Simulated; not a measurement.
# F12Br2Au2, PBE: a self-consistent calculation at fixed positions

Program: an electronic-structure code (development build), plane waves with its own PAW datasets. The cell is disordered. It was generated, and needn't be a real material.

## Input

Lengths are in Å, energies in eV and positions fractional. Keys for the starting density, mixing and convergence are left out.

```yaml
crystal:
  lattice:
    - [6.198656, -0.227634, 1.854341]
    - [2.098291, 6.689324, -0.120159]
    - [0.348387, -0.962014, 7.36777]
  atoms:
    - { symbol: F, position: [0.358835, 0.196234, 0.454156] }
    - { symbol: F, position: [0.608844, 0.876519, 0.153643] }
    - { symbol: F, position: [0.531686, 0.726614, 0.521293] }
    - { symbol: F, position: [0.571681, 0.062108, 0.92987] }
    - { symbol: F, position: [0.254565, 0.084263, 0.20729] }
    - { symbol: F, position: [0.887773, 0.544306, 0.498878] }
    - { symbol: F, position: [0.673925, 0.396501, 0.355762] }
    - { symbol: F, position: [0.488665, 0.374259, 0.667724] }
    - { symbol: F, position: [0.134716, 0.502038, 0.656449] }
    - { symbol: F, position: [0.390287, 0.044702, 0.715743] }
    - { symbol: Br, position: [0.34206, 0.447417, 0.186586] }
    - { symbol: Br, position: [0.90773, 0.301851, 0.92471] }
    - { symbol: Au, position: [0.131481, 0.810326, 0.965042] }
    - { symbol: Au, position: [0.052614, 0.90341, 0.528339] }
    - { symbol: F, position: [0.74842, 0.05978, 0.33013] }
    - { symbol: F, position: [0.836863, 0.623651, 0.227983] }
kpoints:
  mp_grid: { grid: [3, 3, 3], shift: [0.5, 0.0, 0.5] }
magnetization:
  spin_polarized: false
scf:
  occupations: { method: fermi_dirac }
  lower_state_search: "off"
hamiltonian:
  pseudopotentials: { kind: paw }
  xc: pbe
basis:
  ecutwfc: 420
```

## Result

- Free energy: -41522.6178 eV per cell, -2595.1636 eV per atom (its zero depends on the PAW datasets)
- Energy extrapolated to zero smearing: -41522.0180 eV per cell
- Valence electrons: 136
- k-points at the start of the run: 14
- Spin: not polarised

Electrons near each atom are the smooth valence density's integral over a sphere (radii in Å: F 0.96, Br 1.40, Au 1.40). The spheres may overlap, only waves up to 11 Å⁻¹ are summed, and the values aren't ionic charges.

| Atom | Electrons |
|---|---|
| F 1 | 6.33 |
| F 2 | 6.34 |
| F 3 | 6.35 |
| F 4 | 6.37 |
| F 5 | 6.39 |
| F 6 | 6.35 |
| F 7 | 6.32 |
| F 8 | 6.34 |
| F 9 | 6.38 |
| F 10 | 6.35 |
| Br 11 | 5.50 |
| Br 12 | 5.53 |
| Au 13 | 17.23 |
| Au 14 | 17.22 |
| F 15 | 6.36 |
| F 16 | 6.37 |

Long-wave Fourier components of the smooth valence density, as its integral over the cell times exp(-iG·r), in electrons:

| h k l | d, Å | Re | Im |
|---|---|---|---|
| 0 0 1 | 6.828 | -15.8 | -5.88 |
| 0 1 0 | 6.612 | 15.6 | 10.6 |
| 1 0 0 | 5.803 | 4.28 | -9.40 |
| 1 0 1 | 5.590 | 16.5 | -1.34 |
| 0 1 -1 | 5.408 | 8.45 | 4.57 |
| 1 1 0 | 5.242 | 1.96 | 10.6 |
| 1 1 1 | 4.525 | -5.77 | 9.82 |
| 0 1 1 | 4.285 | 8.57 | 4.08 |
| 1 -1 1 | 4.052 | -17.4 | -1.71 |
| 1 1 -1 | 3.868 | 6.76 | -4.50 |
| 1 -1 0 | 3.814 | -4.51 | -32.6 |
| 1 0 -1 | 3.772 | -16.4 | -6.70 |
| 1 0 2 | 3.599 | 6.30 | -4.26 |
| 0 0 2 | 3.414 | 15.8 | -4.63 |

This state isn't known to be the ground state.
